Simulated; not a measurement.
# BaTiS3, PBE with spin-orbit coupling: a self-consistent calculation at fixed positions

Program: an electronic-structure code (development build), plane waves with its own PAW datasets. The cell is a known structure type with other elements put in, then strained and with its atoms displaced. It was generated, and needn't be a real material.

## Input

Lengths are in Å, energies in eV and positions fractional. Keys for the starting density, mixing and convergence are left out.

```yaml
crystal:
  lattice:
    - [4.74517, 0.011152, -0.013948]
    - [0.011152, 4.768032, -0.007615]
    - [-0.013948, -0.007615, 4.669385]
  atoms:
    - { symbol: Ba, position: [0.995665, 0.997735, 0.998841] }
    - { symbol: Ti, position: [0.505041, 0.490077, 0.505486], spin: 1, spin_axis: [-0.00299, -0.00163, 0.99999] }
    - { symbol: S, position: [0.505396, 0.51461, 0.000594] }
    - { symbol: S, position: [0.986236, 0.508665, 0.513568] }
    - { symbol: S, position: [0.495398, 0.992803, 0.501091] }
kpoints:
  mp_grid: { grid: [4, 4, 4], shift: [0.5, 0.5, 0.0] }
magnetization:
  noncollinear: true
  spin_orbit: true
scf:
  occupations: { method: cold, width: 0.2997 }
hamiltonian:
  pseudopotentials: { kind: paw_fr }
  xc: pbe
basis:
  ecutwfc: 420
```

## Result

- Free energy: -11168.2588 eV per cell, -2233.6518 eV per atom (its zero depends on the PAW datasets)
- Energy extrapolated to zero smearing: -11168.2681 eV per cell
- Valence electrons: 40
- k-points at the start of the run: 64
- Spin: spinor wavefunctions, with every site's spin moment under 0.01 μB

Electrons near each atom are the smooth valence density's integral over a sphere (radii in Å: Ba 1.40, Ti 1.40, S 1.32). The spheres may overlap, only waves up to 11 Å⁻¹ are summed, and the values aren't ionic charges.

| Atom | Electrons |
|---|---|
| Ba 1 | 7.35 |
| Ti 2 | 11.26 |
| S 3 | 5.46 |
| S 4 | 5.45 |
| S 5 | 5.44 |

Long-wave Fourier components of the smooth valence density, as the integral over the cell of the density times exp(-iG·r), in electrons:

| h k l | d, Å | Re | Im |
|---|---|---|---|
| 0 1 0 | 4.768 | -7.64 | 0.33 |
| 1 0 0 | 4.745 | -7.69 | 0.89 |
| 0 0 1 | 4.669 | -7.65 | 0.76 |
| 1 1 0 | 3.371 | 8.76 | -0.33 |
| 1 -1 0 | 3.356 | 8.73 | -0.93 |
| 0 1 -1 | 3.341 | 8.69 | 1.01 |
| 1 0 -1 | 3.338 | 8.76 | -0.25 |
| 0 1 1 | 3.331 | 8.67 | 0.06 |
| 1 0 1 | 3.318 | 8.64 | -0.22 |
| 1 1 -1 | 2.742 | 2.88 | -0.15 |
| 1 -1 -1 | 2.727 | 2.77 | 1.05 |
| 1 1 1 | 2.725 | 2.78 | -0.06 |
| 1 -1 1 | 2.722 | 2.85 | 1.14 |
| 0 2 0 | 2.384 | 12.4 | 0.45 |

This state isn't known to be the ground state.
